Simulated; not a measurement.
# Ag2Sb2Li4, LDA: a self-consistent calculation at fixed positions

Program: an electronic-structure code (development build), plane waves with its own PAW datasets. The cell is strained, with displaced atoms. It was generated, and needn't be a real material.

## Input

Lengths are in Å, energies in eV and positions fractional. Keys for the starting density, mixing and convergence are left out.

```yaml
crystal:
  lattice:
    - [-3.246671, 6.593729, 3.435618]
    - [3.27796, 0.045161, 3.376586]
    - [3.368737, 3.380706, -0.045616]
  atoms:
    - { symbol: Ag, position: [0.432753, 0.180934, 0.628819] }
    - { symbol: Ag, position: [0.89626, 0.72212, 0.749781] }
    - { symbol: Sb, position: [0.974276, 0.948346, 0.02415] }
    - { symbol: Sb, position: [0.47627, 0.441033, 0.992709] }
    - { symbol: Li, position: [0.114163, 0.412843, 0.283426] }
    - { symbol: Li, position: [0.660322, 0.931517, 0.221777] }
    - { symbol: Li, position: [0.265543, 0.69832, 0.606871] }
    - { symbol: Li, position: [0.731003, 0.235813, 0.4671] }
kpoints:
  mp_grid: { grid: [3, 5, 5], shift: [0.0, 0.5, 0.0] }
magnetization:
  spin_polarized: false
scf:
  occupations: { method: cold, width: 0.0186 }
  lower_state_search: "off"
hamiltonian:
  pseudopotentials: { kind: paw }
  xc: lda
basis:
  ecutwfc: 420
```

## Result

- Free energy: -28396.1314 eV per cell, -3549.5164 eV per atom (its zero depends on the PAW datasets)
- Energy extrapolated to zero smearing: -28396.1314 eV per cell
- Valence electrons: 80
- k-points at the start of the run: 38
- Spin: not polarised

Electrons near each atom are the smooth valence density's integral over a sphere (radii in Å: Ag 1.40, Sb 1.40, Li 1.40). The spheres may overlap, only waves up to 11 Å⁻¹ are summed, and the values aren't ionic charges.

| Atom | Electrons |
|---|---|
| Ag 1 | 18.21 |
| Ag 2 | 18.30 |
| Sb 3 | 13.46 |
| Sb 4 | 13.27 |
| Li 5 | 2.69 |
| Li 6 | 2.86 |
| Li 7 | 2.64 |
| Li 8 | 2.82 |

Long-wave Fourier components of the smooth valence density, as the integral over the cell of the density times exp(-iG·r), in electrons:

| h k l | d, Å | Re | Im |
|---|---|---|---|
| 1 0 0 | 7.699 | -2.08 | 4.17 |
| 1 0 1 | 4.068 | 7.10 | 3.86 |
| 0 1 0 | 4.063 | 3.54 | 0.34 |
| 0 1 1 | 4.018 | -9.28 | 9.08 |
| 0 0 1 | 3.947 | 7.61 | 21.1 |
| 1 1 1 | 3.877 | 7.81 | -12.3 |
| 2 0 0 | 3.850 | 29.2 | 27.5 |
| 1 -1 0 | 3.805 | 22.4 | -26.7 |
| 1 1 0 | 3.413 | -2.94 | 30.1 |
| 2 0 1 | 3.326 | -8.79 | 8.02 |
| 1 -1 -1 | 3.314 | -2.52 | -0.14 |
| 1 0 -1 | 3.135 | 9.82 | 4.45 |
| 2 1 1 | 3.088 | -4.11 | -2.42 |
| 2 -1 0 | 2.998 | 6.89 | 7.06 |

This state isn't known to be the ground state.
